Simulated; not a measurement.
# Pr4O4I4, PBE +U: a self-consistent calculation at fixed positions

Program: an electronic-structure code (development build), plane waves with its own PAW datasets. The cell matches entry 1530611 of the Crystallography Open Database, at 0.975 times its volume per atom.

## Input

Lengths are in Å, energies in eV and positions fractional. Keys for the starting density, mixing and convergence are left out.

```yaml
crystal:
  lattice:
    - [8.10226151, 0.0, 0.0]
    - [0.0, 4.05113075, 0.0]
    - [0.0, 0.0, 9.08381301]
  atoms:
    - { symbol: Pr, position: [0.0, 0.5, 0.131], spin: 2.0 }
    - { symbol: Pr, position: [0.5, 0.5, 0.131], spin: 2.0 }
    - { symbol: Pr, position: [0.25, 0.0, 0.869], spin: 2.0 }
    - { symbol: Pr, position: [0.75, 0.0, 0.869], spin: 2.0 }
    - { symbol: O, position: [0.0, 0.0, 0.0] }
    - { symbol: O, position: [0.5, 0.0, 0.0] }
    - { symbol: O, position: [0.25, 0.5, 0.0] }
    - { symbol: O, position: [0.75, 0.5, 0.0] }
    - { symbol: I, position: [0.0, 0.5, 0.672] }
    - { symbol: I, position: [0.5, 0.5, 0.672] }
    - { symbol: I, position: [0.25, 0.0, 0.328] }
    - { symbol: I, position: [0.75, 0.0, 0.328] }
kpoints:
  mp_grid: { grid: [3, 5, 2], shift: [0.0, 0.5, 0.0] }
magnetization:
  spin_polarized: true
scf:
  occupations: { method: fermi_dirac }
  lower_state_search: "off"
hamiltonian:
  pseudopotentials: { kind: paw }
  xc: pbe
  hubbard:
    projectors: all-electron-ortho-atomic
    sites:
      - { species: Pr, l: f, u_eff: 3.67 }
      - { species: O, l: p, u_eff: 5.39 }
basis:
  ecutwfc: 420
```

## Result

- Free energy: -60070.3383 eV per cell, -5005.8615 eV per atom (its zero depends on the PAW datasets)
- Energy extrapolated to zero smearing: -60070.3383 eV per cell
- Valence electrons: 144
- k-points at the start of the run: 12
- Spin: collinear
- Total spin moment of the cell: about 8.0 μB

Electrons near each atom are the smooth valence density's integral over a sphere (radii in Å: Pr 1.40, O 0.95, I 1.40). The spheres may overlap, only waves up to 11 Å⁻¹ are summed, and the values aren't ionic charges. The spin moments are the program's own, from other spheres that don't overlap.

| Atom | Electrons | Spin moment, μB |
|---|---|---|
| Pr 1 | 10.39 | 1.89 |
| Pr 2 | 10.39 | 1.89 |
| Pr 3 | 10.39 | 1.89 |
| Pr 4 | 10.39 | 1.89 |
| O 5 | 5.80 | -0.02 |
| O 6 | 5.80 | -0.02 |
| O 7 | 5.80 | -0.02 |
| O 8 | 5.80 | -0.02 |
| I 9 | 15.15 | -0.01 |
| I 10 | 15.15 | -0.01 |
| I 11 | 15.15 | -0.01 |
| I 12 | 15.15 | -0.01 |

Long-wave Fourier components of the smooth valence density, as its integral over the cell times exp(-iG·r), in electrons:

| h k l | d, Å | Re | Im |
|---|---|---|---|
| 0 0 1 | 9.084 | 25.0 | 0.00 |
| 0 0 2 | 4.542 | -10.1 | 0.00 |
| 2 0 1 | 3.700 | 0.00 | 21.1 |
| 2 0 -1 | 3.700 | 0.00 | -21.1 |
| 0 1 1 | 3.700 | 0.00 | -21.1 |
| 0 1 -1 | 3.700 | 0.00 | 21.1 |
| 0 0 3 | 3.028 | 41.2 | 0.00 |
| 2 0 2 | 3.023 | 0.00 | -56.5 |
| 2 0 -2 | 3.023 | 0.00 | 56.5 |
| 0 1 2 | 3.023 | 0.00 | 56.5 |
| 0 1 -2 | 3.023 | 0.00 | -56.5 |
| 2 1 0 | 2.865 | -41.8 | 0.00 |
| 2 -1 0 | 2.865 | -41.8 | 0.00 |
| 2 1 1 | 2.732 | 21.5 | 0.00 |

This state isn't known to be the ground state. An open f shell has many self-consistent states, and a run often ends in a higher one.
